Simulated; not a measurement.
# Cr2ZnTe4, PBE with spin-orbit coupling: a self-consistent calculation at fixed positions

Program: an electronic-structure code (development build), plane waves with its own PAW datasets. The cell is a known structure type with other elements put in, at an estimated volume. It was generated, and needn't be a real material.

## Input

Lengths are in Å, energies in eV and positions fractional. Keys for the starting density, mixing and convergence are left out.

```yaml
crystal:
  lattice:
    - [0.0, 5.907656, 0.0]
    - [5.907656, 0.0, 0.0]
    - [2.953828, 2.953828, -5.905726]
  atoms:
    - { symbol: Cr, position: [0.5, 0.5, 0.0] }
    - { symbol: Cr, position: [0.75, 0.25, 0.5] }
    - { symbol: Zn, position: [0.0, 0.0, 0.0] }
    - { symbol: Te, position: [0.375, 0.375, 0.75] }
    - { symbol: Te, position: [0.625, 0.125, 0.25] }
    - { symbol: Te, position: [0.875, 0.875, 0.75] }
    - { symbol: Te, position: [0.125, 0.625, 0.25] }
kpoints:
  mp_grid: { grid: [4, 4, 3], shift: [0.0, 0.0, 0.0] }
magnetization:
  noncollinear: true
  spin_orbit: true
scf:
  occupations: { method: fermi_dirac }
hamiltonian:
  pseudopotentials: { kind: paw_fr }
  xc: pbe
basis:
  ecutwfc: 420
```

## Result

- Free energy: -38003.5727 eV per cell, -5429.0818 eV per atom (its zero depends on the PAW datasets)
- Energy extrapolated to zero smearing: -38003.3737 eV per cell
- Valence electrons: 104
- k-points at the start of the run: 26
- Spin: spinor wavefunctions, with every site's spin moment under 0.01 μB

Electrons near each atom are the smooth valence density's integral over a sphere (radii in Å: Cr 1.40, Zn 1.40, Te 1.40). The spheres may overlap, only waves up to 11 Å⁻¹ are summed, and the values aren't ionic charges.

| Atom | Electrons |
|---|---|
| Cr 1 | 13.32 |
| Cr 2 | 13.31 |
| Zn 3 | 11.42 |
| Te 4 | 14.24 |
| Te 5 | 14.24 |
| Te 6 | 14.24 |
| Te 7 | 14.24 |

Long-wave Fourier components of the smooth valence density, as its integral over the cell times exp(-iG·r), in electrons:

| h k l | d, Å | Re | Im |
|---|---|---|---|
| 0 0 1 | 5.906 | 10.7 | 0.00 |
| 0 1 0 | 5.284 | -1.63 | -12.0 |
| 0 1 1 | 5.284 | -1.63 | 12.0 |
| 1 0 0 | 5.284 | -1.63 | 12.0 |
| 1 0 1 | 5.284 | -1.62 | -12.0 |
| 1 1 1 | 4.177 | 9.68 | 0.00 |
| 1 -1 0 | 4.177 | 9.68 | 0.00 |
| 1 1 0 | 3.410 | 29.1 | 41.6 |
| 1 1 2 | 3.410 | 29.2 | -41.6 |
| 1 -1 1 | 3.410 | 29.2 | 41.6 |
| 1 -1 -1 | 3.410 | 29.2 | -41.6 |
| 0 1 2 | 3.276 | -1.08 | -9.83 |
| 0 1 -1 | 3.276 | -1.08 | 9.83 |
| 1 0 2 | 3.276 | -1.08 | 9.83 |

A later search on this cell and these settings reached a state 262 meV per atom lower, so the state above isn't the ground state.
